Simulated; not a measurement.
# Cs2Fe4S6, r2SCAN: a self-consistent calculation at fixed positions

Program: an electronic-structure code (development build), plane waves with its own PAW datasets. The cell matches entry 9013450 of the Crystallography Open Database, at 1.026 times its volume per atom.

## Input

Lengths are in Å, energies in eV and positions fractional. Keys for the starting density, mixing and convergence are left out.

```yaml
crystal:
  lattice:
    - [4.800223, 5.840667, 0.0]
    - [4.800223, -5.840667, 0.0]
    - [0.0, 0.0, -5.52873]
  atoms:
    - { symbol: Cs, position: [0.6684, 0.3316, 0.75] }
    - { symbol: Cs, position: [0.3316, 0.6684, 0.25] }
    - { symbol: Fe, position: [0.8582, 0.8582, 0.0] }
    - { symbol: Fe, position: [0.1418, 0.1418, 0.5] }
    - { symbol: Fe, position: [0.1418, 0.1418, 0.0] }
    - { symbol: Fe, position: [0.8582, 0.8582, 0.5] }
    - { symbol: S, position: [0.1155, 0.8845, 0.75] }
    - { symbol: S, position: [0.8845, 0.1155, 0.25] }
    - { symbol: S, position: [0.6234, 0.837, 0.75] }
    - { symbol: S, position: [0.3766, 0.163, 0.25] }
    - { symbol: S, position: [0.837, 0.6234, 0.25] }
    - { symbol: S, position: [0.163, 0.3766, 0.75] }
kpoints:
  mp_grid: { grid: [3, 3, 3], shift: [0.0, 0.0, 0.0] }
magnetization:
  spin_polarized: false
scf:
  occupations: { method: fermi_dirac, width: 0.1287 }
  lower_state_search: "off"
hamiltonian:
  pseudopotentials: { kind: paw }
  xc: r2scan
basis:
  ecutwfc: 500
```

## Result

- Free energy: -34756.0790 eV per cell, -2896.3399 eV per atom (its zero depends on the PAW datasets)
- Energy extrapolated to zero smearing: -34755.8006 eV per cell
- Valence electrons: 118
- k-points at the start of the run: 8
- Spin: not polarised

Electrons near each atom are the smooth valence density's integral over a sphere (radii in Å: Cs 1.40, Fe 1.40, S 1.32). The spheres may overlap, only waves up to 11 Å⁻¹ are summed, and the values aren't ionic charges.

| Atom | Electrons |
|---|---|
| Cs 1 | 6.68 |
| Cs 2 | 6.68 |
| Fe 3 | 15.85 |
| Fe 4 | 15.85 |
| Fe 5 | 15.85 |
| Fe 6 | 15.85 |
| S 7 | 5.36 |
| S 8 | 5.36 |
| S 9 | 5.33 |
| S 10 | 5.33 |
| S 11 | 5.33 |
| S 12 | 5.33 |

Long-wave Fourier components of the smooth valence density, as its integral over the cell times exp(-iG·r), in electrons:

| h k l | d, Å | Re | Im |
|---|---|---|---|
| 0 1 0 | 7.417 | 36.3 | 0.00 |
| 1 0 0 | 7.417 | 36.3 | 0.00 |
| 1 -1 0 | 5.841 | 56.6 | 0.00 |
| 1 1 0 | 4.800 | -8.88 | 0.00 |
| 0 1 1 | 4.433 | 2.36 | 0.00 |
| 0 1 -1 | 4.433 | -2.36 | 0.00 |
| 1 0 1 | 4.433 | -2.36 | 0.00 |
| 1 0 -1 | 4.433 | 2.36 | 0.00 |
| 1 -1 1 | 4.015 | 0.58 | 0.00 |
| 1 -1 -1 | 4.015 | -0.58 | 0.00 |
| 0 2 0 | 3.708 | -17.3 | 0.00 |
| 2 0 0 | 3.708 | -17.3 | 0.00 |
| 1 -2 0 | 3.608 | 36.3 | 0.00 |
| 2 -1 0 | 3.608 | 36.3 | 0.00 |

This state isn't known to be the ground state.
